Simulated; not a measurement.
# Ga9, a composed functional: a self-consistent calculation at fixed positions

Program: an electronic-structure code (development build), plane waves with its own PAW datasets. The cell is a slab in vacuum. It was generated, and needn't be a real material.

## Input

Lengths are in Å, energies in eV and positions fractional. Keys for the starting density, mixing and convergence are left out.

```yaml
crystal:
  lattice:
    - [2.814379, 0.0, 0.0]
    - [1.477157, -2.468644, 0.0]
    - [0.0, 0.0, 34.84310778]
  atoms:
    - { symbol: Ga, position: [0.211837, 0.233803, 0.24395069] }
    - { symbol: Ga, position: [0.48063, 0.610683, 0.29866579] }
    - { symbol: Ga, position: [0.916224, 0.863779, 0.37018375] }
    - { symbol: Ga, position: [0.157266, 0.256194, 0.43320878] }
    - { symbol: Ga, position: [0.483594, 0.632564, 0.51265426] }
    - { symbol: Ga, position: [0.787979, 0.920947, 0.55818357] }
    - { symbol: Ga, position: [0.162278, 0.274051, 0.62819196] }
    - { symbol: Ga, position: [0.437109, 0.686821, 0.69865923] }
    - { symbol: Ga, position: [0.832328, 0.943805, 0.75604932] }
kpoints:
  mp_grid: { grid: [7, 7, 1], shift: [0.0, 0.0, 0.0] }
magnetization:
  spin_polarized: false
scf:
  occupations: { method: fermi_dirac }
  lower_state_search: "off"
hamiltonian:
  pseudopotentials: { kind: paw }
  xc: { exchange: r2scan, correlation: pbe }
efield:
  axis: 3
  dipole_correction: true
basis:
  ecutwfc: 500
```

## Result

- Free energy: -34102.6519 eV per cell, -3789.1835 eV per atom (its zero depends on the PAW datasets)
- Energy extrapolated to zero smearing: -34102.5990 eV per cell
- Valence electrons: 117
- k-points at the start of the run: 25
- Spin: not polarised

Electrons near each atom are the smooth valence density's integral over a sphere (radii in Å: Ga 1.40). The spheres may overlap, only waves up to 11 Å⁻¹ are summed, and the values aren't ionic charges.

| Atom | Electrons |
|---|---|
| Ga 1 | 12.12 |
| Ga 2 | 12.20 |
| Ga 3 | 12.02 |
| Ga 4 | 11.97 |
| Ga 5 | 12.50 |
| Ga 6 | 12.52 |
| Ga 7 | 11.91 |
| Ga 8 | 12.15 |
| Ga 9 | 12.03 |

Long-wave Fourier components of the smooth valence density, as its integral over the cell times exp(-iG·r), in electrons:

| h k l | d, Å | Re | Im |
|---|---|---|---|
| 0 0 1 | 34.843 | -61.7 | 0.22 |
| 0 0 2 | 17.422 | -16.8 | -1.41 |
| 0 0 3 | 11.614 | 14.8 | 2.99 |
| 0 0 4 | 8.711 | 19.1 | -4.08 |
| 0 0 5 | 6.969 | -6.69 | 5.22 |
| 0 0 6 | 5.807 | -17.8 | -7.49 |
| 0 0 7 | 4.978 | 4.66 | 10.2 |
| 0 0 8 | 4.355 | 11.8 | -11.3 |
| 0 0 9 | 3.872 | 0.30 | 10.3 |
| 0 0 10 | 3.484 | -10.0 | -9.30 |
| 0 0 11 | 3.168 | 3.89 | 9.66 |
| 0 0 12 | 2.904 | -10.2 | -9.80 |
| 0 0 13 | 2.680 | 18.8 | 7.08 |
| 0 0 14 | 2.489 | 10.6 | -2.04 |

This state isn't known to be the ground state.
